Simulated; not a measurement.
# Br6B2, revPBE: a self-consistent calculation at fixed positions

Program: an electronic-structure code (development build), plane waves with its own PAW datasets. The cell is strained, with displaced atoms. It was generated, and needn't be a real material.

## Input

Lengths are in Å, energies in eV and positions fractional. Keys for the starting density, mixing and convergence are left out.

```yaml
crystal:
  lattice:
    - [6.367397, 0.059273, 0.047827]
    - [-3.132366, 5.558654, -0.093873]
    - [0.051247, -0.086557, 6.837755]
  atoms:
    - { symbol: Br, position: [0.354176, 0.033836, 0.220533] }
    - { symbol: Br, position: [0.332369, 0.330742, 0.756456] }
    - { symbol: Br, position: [0.96153, 0.335508, 0.278924] }
    - { symbol: Br, position: [0.686962, 0.017523, 0.745837] }
    - { symbol: Br, position: [0.696015, 0.656894, 0.263682] }
    - { symbol: Br, position: [0.993018, 0.657893, 0.758896] }
    - { symbol: B, position: [0.365079, 0.6479, 0.245092] }
    - { symbol: B, position: [0.668329, 0.288145, 0.740378] }
kpoints:
  mp_grid: { grid: [3, 3, 3], shift: [0.5, 0.0, 0.0] }
magnetization:
  spin_polarized: false
scf:
  occupations: { method: fermi_dirac, width: 0.1042 }
  lower_state_search: "off"
hamiltonian:
  pseudopotentials: { kind: paw }
  xc: revpbe
basis:
  ecutwfc: 420
```

## Result

- Free energy: -17038.8351 eV per cell, -2129.8544 eV per atom (its zero depends on the PAW datasets)
- Energy extrapolated to zero smearing: -17038.8350 eV per cell
- Valence electrons: 48
- k-points at the start of the run: 14
- Spin: not polarised

Electrons near each atom are the smooth valence density's integral over a sphere (radii in Å: Br 1.40, B 1.15). The spheres may overlap, only waves up to 11 Å⁻¹ are summed, and the values aren't ionic charges.

| Atom | Electrons |
|---|---|
| Br 1 | 5.90 |
| Br 2 | 5.97 |
| Br 3 | 5.91 |
| Br 4 | 6.26 |
| Br 5 | 5.99 |
| Br 6 | 5.99 |
| B 7 | 2.10 |
| B 8 | 2.61 |

Long-wave Fourier components of the smooth valence density, as its integral over the cell times exp(-iG·r), in electrons:

| h k l | d, Å | Re | Im |
|---|---|---|---|
| 0 0 1 | 6.835 | -0.13 | 0.24 |
| 0 1 0 | 5.586 | -2.52 | -2.53 |
| 1 0 0 | 5.576 | -1.62 | 2.74 |
| 1 -1 0 | 5.487 | -2.85 | -1.84 |
| 0 1 -1 | 4.380 | -1.76 | -0.28 |
| 1 -1 1 | 4.334 | 1.12 | -1.68 |
| 1 0 1 | 4.323 | -2.52 | -0.84 |
| 1 0 -1 | 4.319 | 0.63 | -2.27 |
| 0 1 1 | 4.273 | 3.92 | 1.10 |
| 1 -1 -1 | 4.226 | -1.12 | -1.22 |
| 0 0 2 | 3.418 | -23.0 | 0.77 |
| 1 1 0 | 3.241 | -7.34 | 0.90 |
| 1 -2 0 | 3.188 | -6.41 | -1.28 |
| 2 -1 0 | 3.183 | -7.22 | -1.31 |

This state isn't known to be the ground state.
